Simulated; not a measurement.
# Zr2Pd, PBEsol with spin-orbit coupling: a self-consistent calculation at fixed positions

Program: an electronic-structure code (development build), plane waves with its own PAW datasets. The cell is strained, with displaced atoms. It was generated, and needn't be a real material.

## Input

Lengths are in Å, energies in eV and positions fractional. Keys for the starting density, mixing and convergence are left out.

```yaml
crystal:
  lattice:
    - [0.020024, 3.276792, -0.001899]
    - [3.338445, 0.020024, 0.011799]
    - [1.659814, 1.651534, -5.41769]
  atoms:
    - { symbol: Zr, position: [0.326853, 0.390886, 0.325109] }
    - { symbol: Zr, position: [0.656451, 0.655207, 0.641699] }
    - { symbol: Pd, position: [0.045404, 0.018973, 0.995203], spin: 1, spin_axis: [0.28123, 0.27982, -0.91794] }
kpoints:
  mp_grid: { grid: [6, 6, 4], shift: [0.5, 0.5, 0.5] }
magnetization:
  noncollinear: true
  spin_orbit: true
scf:
  occupations: { method: gaussian, width: 0.0336 }
hamiltonian:
  pseudopotentials: { kind: paw_fr }
  xc: pbesol
basis:
  ecutwfc: 420
```

## Result

- Free energy: -15168.3590 eV per cell, -5056.1197 eV per atom (its zero depends on the PAW datasets)
- Energy extrapolated to zero smearing: -15168.3576 eV per cell
- Valence electrons: 42
- k-points at the start of the run: 144
- Spin: spinor wavefunctions, with every site's spin moment under 0.01 μB

Electrons near each atom are the smooth valence density's integral over a sphere (radii in Å: Zr 1.40, Pd 1.40). The spheres may overlap, only waves up to 11 Å⁻¹ are summed, and the values aren't ionic charges.

| Atom | Electrons |
|---|---|
| Zr 1 | 10.20 |
| Zr 2 | 10.18 |
| Pd 3 | 17.28 |

Long-wave Fourier components of the smooth valence density, as the integral over the cell of the density times exp(-iG·r), in electrons:

| h k l | d, Å | Re | Im |
|---|---|---|---|
| 0 0 1 | 5.423 | 5.35 | -0.61 |
| 0 1 0 | 3.197 | 3.68 | -0.22 |
| 0 1 1 | 3.184 | 9.00 | -0.95 |
| 1 0 1 | 3.138 | 6.24 | -3.92 |
| 1 0 0 | 3.135 | 5.26 | -3.74 |
| 0 0 2 | 2.711 | 6.57 | -0.23 |
| 0 1 -1 | 2.461 | 18.2 | -3.64 |
| 0 1 2 | 2.444 | 18.0 | -0.02 |
| 1 0 2 | 2.429 | 17.7 | 0.15 |
| 1 0 -1 | 2.426 | 17.8 | -3.40 |
| 1 1 1 | 2.353 | 16.5 | -3.24 |
| 1 -1 0 | 2.324 | 16.7 | 0.08 |
| 1 1 0 | 2.162 | 5.47 | -3.03 |
| 1 1 2 | 2.155 | 2.32 | -3.39 |

This state isn't known to be the ground state.
